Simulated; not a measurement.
# Cs2I6Pt, PBE: a self-consistent calculation at fixed positions

Program: an electronic-structure code (development build), plane waves with its own PAW datasets. The cell is a known structure type with other elements put in, at an estimated volume. It was generated, and needn't be a real material.

## Input

Lengths are in Å, energies in eV and positions fractional. Keys for the starting density, mixing and convergence are left out.

```yaml
crystal:
  lattice:
    - [0.0, 5.686481, 5.686481]
    - [5.686481, 0.0, 5.686481]
    - [5.686481, 5.686481, 0.0]
  atoms:
    - { symbol: Cs, position: [0.25, 0.25, 0.25] }
    - { symbol: Cs, position: [0.75, 0.75, 0.75] }
    - { symbol: I, position: [0.2392, 0.2392, 0.7608] }
    - { symbol: I, position: [0.7608, 0.7608, 0.2392] }
    - { symbol: I, position: [0.7608, 0.2392, 0.2392] }
    - { symbol: I, position: [0.2392, 0.7608, 0.7608] }
    - { symbol: I, position: [0.2392, 0.7608, 0.2392] }
    - { symbol: I, position: [0.7608, 0.2392, 0.7608] }
    - { symbol: Pt, position: [0.0, 0.0, 0.0] }
kpoints:
  mp_grid: { grid: [3, 3, 3], shift: [0.0, 0.0, 0.0] }
magnetization:
  spin_polarized: false
scf:
  occupations: { method: fermi_dirac }
  lower_state_search: "off"
hamiltonian:
  pseudopotentials: { kind: paw }
  xc: pbe
basis:
  ecutwfc: 420
```

## Result

- Free energy: -68949.3764 eV per cell, -7661.0418 eV per atom (its zero depends on the PAW datasets)
- Energy extrapolated to zero smearing: -68949.3653 eV per cell
- Valence electrons: 138
- k-points at the start of the run: 4
- Spin: not polarised

Electrons near each atom are the smooth valence density's integral over a sphere (radii in Å: Cs 1.40, I 1.40, Pt 1.40). The spheres may overlap, only waves up to 11 Å⁻¹ are summed, and the values aren't ionic charges.

| Atom | Electrons |
|---|---|
| Cs 1 | 6.68 |
| Cs 2 | 6.68 |
| I 3 | 15.07 |
| I 4 | 15.07 |
| I 5 | 15.07 |
| I 6 | 15.07 |
| I 7 | 15.07 |
| I 8 | 15.07 |
| Pt 9 | 16.90 |

Long-wave Fourier components of the smooth valence density, as its integral over the cell times exp(-iG·r), in electrons:

| h k l | d, Å | Re | Im |
|---|---|---|---|
| 0 0 1 | 6.566 | 22.1 | 0.00 |
| 0 1 0 | 6.566 | 22.1 | 0.00 |
| 1 0 0 | 6.566 | 22.1 | 0.00 |
| 1 1 1 | 6.566 | 22.1 | 0.00 |
| 0 1 1 | 5.686 | 31.7 | 0.00 |
| 1 0 1 | 5.686 | 31.7 | 0.00 |
| 1 1 0 | 5.686 | 31.7 | 0.00 |
| 0 1 -1 | 4.021 | -1.99 | 0.00 |
| 1 0 -1 | 4.021 | -1.99 | 0.00 |
| 1 1 2 | 4.021 | -1.99 | 0.00 |
| 1 2 1 | 4.021 | -1.99 | 0.00 |
| 1 -1 0 | 4.021 | -1.99 | 0.00 |
| 2 1 1 | 4.021 | -1.99 | 0.00 |
| 0 1 2 | 3.429 | 10.6 | 0.00 |

This state isn't known to be the ground state.
